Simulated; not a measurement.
# Cs3Ga9, revPBE: a self-consistent calculation at fixed positions

Program: an electronic-structure code (development build), plane waves with its own PAW datasets. The cell is disordered. It was generated, and needn't be a real material.

## Input

Lengths are in Å, energies in eV and positions fractional. Keys for the starting density, mixing and convergence are left out.

```yaml
crystal:
  lattice:
    - [7.760231, 1.588335, -0.302042]
    - [0.283332, 7.095156, 0.717356]
    - [0.584964, 0.249879, 6.43847]
  atoms:
    - { symbol: Cs, position: [0.74008, 0.493196, 0.24585] }
    - { symbol: Ga, position: [0.667433, 0.988244, 0.79015] }
    - { symbol: Ga, position: [0.443517, 0.878955, 0.05177] }
    - { symbol: Ga, position: [0.692706, 0.039489, 0.390598] }
    - { symbol: Ga, position: [0.733824, 0.328864, 0.787699] }
    - { symbol: Ga, position: [0.96098, 0.11938, 0.559037] }
    - { symbol: Ga, position: [0.51539, 0.211581, 0.064837] }
    - { symbol: Ga, position: [0.198179, 0.23956, 0.21918] }
    - { symbol: Ga, position: [0.297462, 0.401992, 0.511794] }
    - { symbol: Ga, position: [0.261792, 0.478489, 0.896997] }
    - { symbol: Cs, position: [0.359686, 0.841978, 0.562569] }
    - { symbol: Cs, position: [0.024055, 0.898345, 0.067147] }
kpoints:
  mp_grid: { grid: [3, 3, 3], shift: [0.5, 0.5, 0.0] }
magnetization:
  spin_polarized: false
scf:
  occupations: { method: fermi_dirac, width: 0.071 }
  lower_state_search: "off"
hamiltonian:
  pseudopotentials: { kind: paw }
  xc: revpbe
basis:
  ecutwfc: 420
```

## Result

- Free energy: -51112.1575 eV per cell, -4259.3465 eV per atom (its zero depends on the PAW datasets)
- Energy extrapolated to zero smearing: -51112.1131 eV per cell
- Valence electrons: 144
- k-points at the start of the run: 14
- Spin: not polarised

Electrons near each atom are the smooth valence density's integral over a sphere (radii in Å: Cs 1.40, Ga 1.40). The spheres may overlap, only waves up to 11 Å⁻¹ are summed, and the values aren't ionic charges.

| Atom | Electrons |
|---|---|
| Cs 1 | 6.72 |
| Ga 2 | 12.07 |
| Ga 3 | 11.95 |
| Ga 4 | 11.97 |
| Ga 5 | 11.92 |
| Ga 6 | 11.90 |
| Ga 7 | 12.19 |
| Ga 8 | 11.96 |
| Ga 9 | 11.76 |
| Ga 10 | 11.91 |
| Cs 11 | 6.74 |
| Cs 12 | 6.75 |

Long-wave Fourier components of the smooth valence density, as its integral over the cell times exp(-iG·r), in electrons:

| h k l | d, Å | Re | Im |
|---|---|---|---|
| 1 0 0 | 7.704 | -21.7 | -0.73 |
| 0 1 0 | 6.878 | 19.8 | -34.7 |
| 0 0 1 | 6.402 | 7.67 | 0.73 |
| 1 1 0 | 5.836 | -0.38 | 20.7 |
| 0 1 1 | 5.029 | -5.24 | 1.23 |
| 1 0 1 | 4.988 | -28.2 | -5.02 |
| 1 0 -1 | 4.862 | -5.79 | -5.32 |
| 1 -1 0 | 4.631 | -7.70 | 27.5 |
| 1 1 1 | 4.628 | -17.8 | 20.5 |
| 0 1 -1 | 4.404 | -0.59 | 11.3 |
| 1 1 -1 | 4.055 | -1.09 | -14.6 |
| 1 -1 -1 | 3.890 | 0.31 | -6.45 |
| 2 0 0 | 3.852 | -23.9 | -4.55 |
| 2 1 0 | 3.746 | 18.5 | 4.72 |

This state isn't known to be the ground state.
